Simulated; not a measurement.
# PrMnSi2, r2SCAN: a self-consistent calculation at fixed positions

Program: an electronic-structure code (development build), plane waves with its own PAW datasets. The cell is a crystal's, with a point defect. It was generated, and needn't be a real material.

## Input

Lengths are in Å, energies in eV and positions fractional. Keys for the starting density, mixing and convergence are left out.

```yaml
crystal:
  lattice:
    - [0.008361, 4.01991, 0.113583]
    - [3.905855, 0.008361, -0.032786]
    - [2.000144, 1.865042, -5.152844]
  atoms:
    - { symbol: Pr, position: [0.004971, 0.009232, 0.958787] }
    - { symbol: Mn, position: [0.726484, 0.329123, 0.483263] }
    - { symbol: Si, position: [0.375737, 0.384953, 0.21604] }
    - { symbol: Si, position: [0.615256, 0.663746, 0.730774] }
kpoints:
  mp_grid: { grid: [5, 5, 4], shift: [0.0, 0.5, 0.5] }
magnetization:
  spin_polarized: false
scf:
  occupations: { method: fermi_dirac }
  lower_state_search: standard
hamiltonian:
  pseudopotentials: { kind: paw }
  xc: r2scan
basis:
  ecutwfc: 500
```

## Result

- Free energy: -12129.1246 eV per cell, -3032.2811 eV per atom (its zero depends on the PAW datasets)
- Energy extrapolated to zero smearing: -12128.9202 eV per cell
- Valence electrons: 36
- k-points at the start of the run: 50
- Spin: not polarised

Electrons near each atom are the smooth valence density's integral over a sphere (radii in Å: Pr 1.40, Mn 1.40, Si 1.40). The spheres may overlap, only waves up to 11 Å⁻¹ are summed, and the values aren't ionic charges.

| Atom | Electrons |
|---|---|
| Pr 1 | 10.42 |
| Mn 2 | 14.67 |
| Si 3 | 3.35 |
| Si 4 | 3.56 |

Long-wave Fourier components of the smooth valence density, as the integral over the cell of the density times exp(-iG·r), in electrons:

| h k l | d, Å | Re | Im |
|---|---|---|---|
| 0 0 1 | 5.186 | -3.72 | 1.10 |
| 1 0 0 | 3.818 | 2.93 | 11.4 |
| 0 1 1 | 3.675 | 8.70 | 12.1 |
| 1 0 1 | 3.675 | 7.42 | -10.1 |
| 0 1 0 | 3.635 | -0.64 | -10.2 |
| 1 1 1 | 2.806 | -3.15 | 3.29 |
| 1 -1 0 | 2.793 | -1.43 | -5.58 |
| 1 0 -1 | 2.697 | 5.93 | -11.1 |
| 0 1 2 | 2.611 | 2.00 | -6.80 |
| 0 0 2 | 2.593 | 11.8 | 3.66 |
| 0 1 -1 | 2.567 | 10.1 | 6.00 |
| 1 0 2 | 2.549 | 1.26 | 10.8 |
| 1 -1 -1 | 2.514 | 12.1 | 3.79 |
| 1 1 0 | 2.497 | 12.6 | -3.48 |

This state isn't known to be the ground state. Spin polarisation was switched off, and a magnetic state may lie much lower.
